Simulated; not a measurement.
# Tm2Si2O7, PBE: a self-consistent calculation at fixed positions

Program: an electronic-structure code (development build), plane waves with its own PAW datasets. The cell matches entry 2239660 of the Crystallography Open Database, at 1.030 times its volume per atom.

## Input

Lengths are in Å, energies in eV and positions fractional. Keys for the starting density, mixing and convergence are left out.

```yaml
crystal:
  lattice:
    - [3.444111, 4.497315, 0.0]
    - [3.444111, -4.497315, 0.0]
    - [0.967754, 0.0, -4.640463]
  atoms:
    - { symbol: Tm, position: [0.69345, 0.30655, 0.5] }
    - { symbol: Tm, position: [0.30655, 0.69345, 0.5] }
    - { symbol: Si, position: [0.2186, 0.2186, 0.087] }
    - { symbol: Si, position: [0.7814, 0.7814, 0.913] }
    - { symbol: O, position: [0.3804, 0.3804, 0.787] }
    - { symbol: O, position: [0.6196, 0.6196, 0.213] }
    - { symbol: O, position: [0.0, 0.0, 0.0] }
    - { symbol: O, position: [0.3862, 0.0852, 0.2787] }
    - { symbol: O, position: [0.9148, 0.6138, 0.7213] }
    - { symbol: O, position: [0.6138, 0.9148, 0.7213] }
    - { symbol: O, position: [0.0852, 0.3862, 0.2787] }
kpoints:
  mp_grid: { grid: [4, 4, 4], shift: [0.5, 0.5, 0.0] }
magnetization:
  spin_polarized: false
scf:
  occupations: { method: fermi_dirac }
  lower_state_search: "off"
hamiltonian:
  pseudopotentials: { kind: paw }
  xc: pbe
basis:
  ecutwfc: 420
```

## Result

- Free energy: -31081.3432 eV per cell, -2825.5767 eV per atom (its zero depends on the PAW datasets)
- Energy extrapolated to zero smearing: -31080.8508 eV per cell
- Valence electrons: 96
- k-points at the start of the run: 22
- Spin: not polarised

Electrons near each atom are the smooth valence density's integral over a sphere (radii in Å: Tm 1.40, Si 1.40, O 0.95). The spheres may overlap, only waves up to 11 Å⁻¹ are summed, and the values aren't ionic charges.

| Atom | Electrons |
|---|---|
| Tm 1 | 20.91 |
| Tm 2 | 20.91 |
| Si 3 | 7.03 |
| Si 4 | 7.03 |
| O 5 | 5.86 |
| O 6 | 5.86 |
| O 7 | 5.96 |
| O 8 | 5.83 |
| O 9 | 5.83 |
| O 10 | 5.83 |
| O 11 | 5.83 |

Long-wave Fourier components of the smooth valence density, as its integral over the cell times exp(-iG·r), in electrons:

| h k l | d, Å | Re | Im |
|---|---|---|---|
| 0 1 0 | 5.395 | -14.2 | 0.00 |
| 1 0 0 | 5.395 | -14.2 | 0.00 |
| 0 0 1 | 4.641 | -30.3 | 0.00 |
| 1 -1 0 | 4.497 | -14.9 | 0.00 |
| 0 1 1 | 3.842 | 9.45 | 0.00 |
| 1 0 1 | 3.842 | 9.45 | 0.00 |
| 1 1 0 | 3.372 | 17.3 | 0.00 |
| 0 1 -1 | 3.264 | 20.5 | 0.00 |
| 1 0 -1 | 3.264 | 20.5 | 0.00 |
| 1 -1 1 | 3.229 | 34.6 | 0.00 |
| 1 -1 -1 | 3.229 | 34.6 | 0.00 |
| 1 1 1 | 3.038 | -37.6 | 0.00 |
| 1 -2 0 | 2.740 | 22.8 | 0.00 |
| 2 -1 0 | 2.740 | 22.8 | 0.00 |

This state isn't known to be the ground state.
